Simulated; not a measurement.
# Os2Tm4As4, r2SCAN: a self-consistent calculation at fixed positions

Program: an electronic-structure code (development build), plane waves with its own PAW datasets. The cell is a known structure type with other elements put in, then strained and with its atoms displaced. It was generated, and needn't be a real material.

## Input

Lengths are in Å, energies in eV and positions fractional. Keys for the starting density, mixing and convergence are left out.

```yaml
crystal:
  lattice:
    - [4.152252, -0.031627, -0.007116]
    - [-2.103515, 3.60793, -0.023107]
    - [-0.023945, -0.103604, 13.523228]
  atoms:
    - { symbol: Os, position: [0.976134, 0.985573, 0.250396], spin: 2.0 }
    - { symbol: Os, position: [0.990771, 0.00655, 0.749149], spin: -2.0 }
    - { symbol: Tm, position: [0.340095, 0.666277, 0.610525], spin: 2.0 }
    - { symbol: Tm, position: [0.674124, 0.35002, 0.115731], spin: -2.0 }
    - { symbol: Tm, position: [0.368528, 0.67594, 0.881567], spin: 2.0 }
    - { symbol: Tm, position: [0.677843, 0.354795, 0.386496], spin: -2.0 }
    - { symbol: As, position: [0.994037, 0.005641, 0.995717] }
    - { symbol: As, position: [0.985945, 0.99999, 0.49563] }
    - { symbol: As, position: [0.363303, 0.69923, 0.252764] }
    - { symbol: As, position: [0.654537, 0.32557, 0.752059] }
kpoints:
  mp_grid: { grid: [5, 5, 2], shift: [0.5, 0.0, 0.0] }
magnetization:
  spin_polarized: true
scf:
  occupations: { method: fermi_dirac, width: 0.1142 }
hamiltonian:
  pseudopotentials: { kind: paw }
  xc: r2scan
basis:
  ecutwfc: 500
```

## Result

- Free energy: -93953.5845 eV per cell, -9395.3585 eV per atom (its zero depends on the PAW datasets)
- Energy extrapolated to zero smearing: -93953.3458 eV per cell
- Valence electrons: 184
- k-points at the start of the run: 26
- Spin: collinear
- Total spin moment of the cell: about -0.1 μB

Electrons near each atom are the smooth valence density's integral over a sphere (radii in Å: Os 1.40, Tm 1.40, As 1.40). The spheres may overlap, only waves up to 11 Å⁻¹ are summed, and the values aren't ionic charges. The spin moments are the program's own, from other spheres that don't overlap.

| Atom | Electrons | Spin moment, μB |
|---|---|---|
| Os 1 | 15.26 | -0.04 |
| Os 2 | 15.18 | 0.01 |
| Tm 3 | 20.86 | 1.65 |
| Tm 4 | 20.85 | -1.67 |
| Tm 5 | 20.92 | 1.67 |
| Tm 6 | 20.91 | -1.66 |
| As 7 | 14.27 | 0.00 |
| As 8 | 14.32 | 0.00 |
| As 9 | 14.83 | 0.01 |
| As 10 | 14.73 | -0.01 |

Long-wave Fourier components of the smooth valence density, as its integral over the cell times exp(-iG·r), in electrons:

| h k l | d, Å | Re | Im |
|---|---|---|---|
| 0 0 1 | 13.522 | -1.12 | -0.04 |
| 0 0 2 | 6.761 | -17.5 | 2.45 |
| 0 0 3 | 4.507 | -2.53 | -0.05 |
| 1 -1 0 | 3.619 | 3.66 | 3.91 |
| 0 1 0 | 3.591 | -1.57 | 3.58 |
| 1 0 0 | 3.571 | -6.05 | 8.08 |
| 1 -1 1 | 3.499 | -20.3 | 1.13 |
| 1 -1 -1 | 3.492 | 23.4 | -1.48 |
| 0 1 -1 | 3.484 | 17.2 | -2.21 |
| 1 0 -1 | 3.462 | -22.9 | 3.77 |
| 0 1 1 | 3.458 | -14.7 | 0.35 |
| 1 0 1 | 3.444 | 19.5 | -1.27 |
| 0 0 4 | 3.381 | -0.52 | -1.10 |
| 1 -1 2 | 3.196 | 7.13 | 2.96 |

This state isn't known to be the ground state. An open f shell has many self-consistent states, and a run often ends in a higher one.
